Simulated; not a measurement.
# Ce3S3, PBE: a self-consistent calculation at fixed positions

Program: an electronic-structure code (development build), plane waves with its own PAW datasets. The cell is a slab in vacuum. It was generated, and needn't be a real material.

## Input

Lengths are in Å, energies in eV and positions fractional. Keys for the starting density, mixing and convergence are left out.

```yaml
crystal:
  lattice:
    - [3.973039, 0.0, 0.0]
    - [1.990486, -3.431945, 0.0]
    - [0.0, 0.0, 21.435406]
  atoms:
    - { symbol: Ce, position: [0.212665, 0.286955, 0.110274] }
    - { symbol: Ce, position: [0.547555, 0.610555, 0.264332] }
    - { symbol: Ce, position: [0.884468, 0.926877, 0.422284] }
    - { symbol: S, position: [0.622654, 0.532331, 0.036271] }
    - { symbol: S, position: [0.934632, 0.908966, 0.194558] }
    - { symbol: S, position: [0.255633, 0.199294, 0.344901] }
kpoints:
  mp_grid: { grid: [5, 5, 1], shift: [0.0, 0.5, 0.0] }
magnetization:
  spin_polarized: false
scf:
  occupations: { method: fermi_dirac }
  lower_state_search: "off"
hamiltonian:
  pseudopotentials: { kind: paw }
  xc: pbe
basis:
  ecutwfc: 420
```

## Result

- Free energy: -22442.2590 eV per cell, -3740.3765 eV per atom (its zero depends on the PAW datasets)
- Energy extrapolated to zero smearing: -22441.9581 eV per cell
- Valence electrons: 54
- k-points at the start of the run: 13
- Spin: not polarised

Electrons near each atom are the smooth valence density's integral over a sphere (radii in Å: Ce 1.40, S 1.32). The spheres may overlap, only waves up to 11 Å⁻¹ are summed, and the values aren't ionic charges.

| Atom | Electrons |
|---|---|
| Ce 1 | 9.37 |
| Ce 2 | 9.47 |
| Ce 3 | 9.35 |
| S 4 | 5.31 |
| S 5 | 5.55 |
| S 6 | 5.50 |

Long-wave Fourier components of the smooth valence density, as its integral over the cell times exp(-iG·r), in electrons:

| h k l | d, Å | Re | Im |
|---|---|---|---|
| 0 0 1 | 21.435 | 2.13 | -36.4 |
| 0 0 2 | 10.718 | -4.00 | -0.50 |
| 0 0 3 | 7.145 | 1.58 | -10.7 |
| 0 0 4 | 5.359 | -2.95 | -0.42 |
| 0 0 5 | 4.287 | 0.77 | -7.85 |
| 0 0 6 | 3.573 | -8.76 | 1.54 |
| 1 1 0 | 3.440 | 0.09 | -0.56 |
| 1 0 0 | 3.437 | 0.57 | 0.22 |
| 0 1 0 | 3.432 | -0.16 | -0.06 |
| 1 1 1 | 3.397 | -3.32 | -5.22 |
| 1 1 -1 | 3.397 | -1.08 | -5.17 |
| 1 0 1 | 3.393 | -4.26 | -2.60 |
| 1 0 -1 | 3.393 | -2.25 | -3.41 |
| 0 1 1 | 3.389 | -7.08 | -3.51 |

This state isn't known to be the ground state.
